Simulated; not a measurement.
# Ta2S4Sn2, PBE: a self-consistent calculation at fixed positions

Program: an electronic-structure code (development build), plane waves with its own PAW datasets. The cell is strained, with displaced atoms. It was generated, and needn't be a real material.

## Input

Lengths are in Å, energies in eV and positions fractional. Keys for the starting density, mixing and convergence are left out.

```yaml
crystal:
  lattice:
    - [1.653147, 2.838367, -0.011091]
    - [-1.652512, 2.838001, -0.009321]
    - [-0.009337, -0.062153, 17.410323]
  atoms:
    - { symbol: Ta, position: [0.321906, 0.356387, 0.252408] }
    - { symbol: Ta, position: [0.60301, 0.696489, 0.75296] }
    - { symbol: S, position: [0.939983, 0.047408, 0.14135] }
    - { symbol: S, position: [0.008765, 0.945297, 0.656962] }
    - { symbol: S, position: [0.915543, 0.985024, 0.342891] }
    - { symbol: S, position: [0.016442, 0.001977, 0.848532] }
    - { symbol: Sn, position: [0.043817, 0.942645, 0.989462] }
    - { symbol: Sn, position: [0.95045, 0.985131, 0.504214] }
kpoints:
  mp_grid: { grid: [6, 6, 1], shift: [0.0, 0.0, 0.5] }
magnetization:
  spin_polarized: false
scf:
  occupations: { method: fermi_dirac }
  lower_state_search: "off"
hamiltonian:
  pseudopotentials: { kind: paw }
  xc: pbe
basis:
  ecutwfc: 420
```

## Result

- Free energy: -35526.2184 eV per cell, -4440.7773 eV per atom (its zero depends on the PAW datasets)
- Energy extrapolated to zero smearing: -35526.1744 eV per cell
- Valence electrons: 78
- k-points at the start of the run: 20
- Spin: not polarised

Electrons near each atom are the smooth valence density's integral over a sphere (radii in Å: Ta 1.40, S 1.32, Sn 1.40). The spheres may overlap, only waves up to 11 Å⁻¹ are summed, and the values aren't ionic charges.

| Atom | Electrons |
|---|---|
| Ta 1 | 11.19 |
| Ta 2 | 11.29 |
| S 3 | 5.31 |
| S 4 | 5.51 |
| S 5 | 5.57 |
| S 6 | 5.59 |
| Sn 7 | 12.21 |
| Sn 8 | 12.13 |

Long-wave Fourier components of the smooth valence density, as the integral over the cell of the density times exp(-iG·r), in electrons:

| h k l | d, Å | Re | Im |
|---|---|---|---|
| 0 0 1 | 17.410 | 0.66 | 1.48 |
| 0 0 2 | 8.705 | -5.12 | 1.59 |
| 0 0 3 | 5.803 | 0.25 | 2.37 |
| 0 0 4 | 4.353 | 26.0 | -0.49 |
| 0 0 5 | 3.482 | -2.50 | 4.10 |
| 0 0 6 | 2.902 | 11.0 | 3.85 |
| 1 0 0 | 2.857 | 16.3 | 0.15 |
| 0 1 0 | 2.856 | 18.4 | 4.77 |
| 1 1 0 | 2.838 | 19.1 | 5.32 |
| 1 0 -1 | 2.821 | 7.28 | -3.44 |
| 0 1 -1 | 2.820 | 11.4 | -1.32 |
| 0 1 1 | 2.817 | -11.8 | 3.66 |
| 1 0 1 | 2.817 | -6.60 | -5.45 |
| 1 1 -1 | 2.804 | -10.8 | -5.54 |

This state isn't known to be the ground state.
